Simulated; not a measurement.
# Mn2Sb2Rb2, PBE0: a self-consistent calculation at fixed positions

Program: an electronic-structure code (development build), plane waves with its own PAW datasets. The cell is a known structure type with other elements put in, at an estimated volume. It was generated, and needn't be a real material.

## Input

Lengths are in Å, energies in eV and positions fractional. Keys for the starting density, mixing and convergence are left out.

```yaml
crystal:
  lattice:
    - [4.439561, 0.0, 0.0]
    - [0.0, 4.439561, 0.0]
    - [0.0, 0.0, 8.278647]
  atoms:
    - { symbol: Mn, position: [0.0, 0.0, 0.0] }
    - { symbol: Mn, position: [0.5, 0.5, 0.0] }
    - { symbol: Sb, position: [0.0, 0.5, 0.1764] }
    - { symbol: Sb, position: [0.5, 0.0, 0.8236] }
    - { symbol: Rb, position: [0.0, 0.5, 0.6414] }
    - { symbol: Rb, position: [0.5, 0.0, 0.3586] }
kpoints:
  mp_grid: { grid: [3, 3, 1], shift: [0, 0, 0] }
magnetization:
  spin_polarized: false
scf:
  occupations: { method: fermi_dirac }
hamiltonian:
  pseudopotentials: { kind: paw }
  xc: pbe0
basis:
  ecutwfc: 420
```

## Result

The hybrid ran on the mesh above. Its free energy and density were then corrected to a 4×4×2 mesh, by adding the change that a PBE run showed between the two meshes.

- Free energy: -27306.5542 eV per cell, -4551.0924 eV per atom (its zero depends on the PAW datasets)
- Valence electrons: 78
- k-points at the start of the run: 3
- Spin: not polarised

Electrons near each atom are the smooth valence density's integral over a sphere (radii in Å: Mn 1.40, Sb 1.40, Rb 1.40). The spheres may overlap, only waves up to 11 Å⁻¹ are summed, and the values aren't ionic charges.

| Atom | Electrons |
|---|---|
| Mn 1 | 14.32 |
| Mn 2 | 14.32 |
| Sb 3 | 13.29 |
| Sb 4 | 13.29 |
| Rb 5 | 7.51 |
| Rb 6 | 7.51 |

Long-wave Fourier components of the smooth valence density, as its integral over the cell times exp(-iG·r), in electrons:

| h k l | d, Å | Re | Im |
|---|---|---|---|
| 0 0 1 | 8.279 | 30.9 | 0.00 |
| 0 0 2 | 4.139 | 8.40 | 0.00 |
| 0 1 1 | 3.913 | 0.00 | 10.8 |
| 0 1 -1 | 3.913 | 0.00 | -10.8 |
| 1 0 1 | 3.913 | 0.00 | -10.8 |
| 1 0 -1 | 3.913 | 0.00 | 10.8 |
| 1 1 0 | 3.139 | -6.15 | 0.00 |
| 1 -1 0 | 3.139 | -6.15 | 0.00 |
| 0 1 2 | 3.027 | 0.00 | 22.4 |
| 0 1 -2 | 3.027 | 0.00 | -22.4 |
| 1 0 2 | 3.027 | 0.00 | -22.4 |
| 1 0 -2 | 3.027 | 0.00 | 22.4 |
| 1 1 1 | 2.935 | 17.9 | 0.00 |
| 1 1 -1 | 2.935 | 17.9 | 0.00 |

This state isn't known to be the ground state.
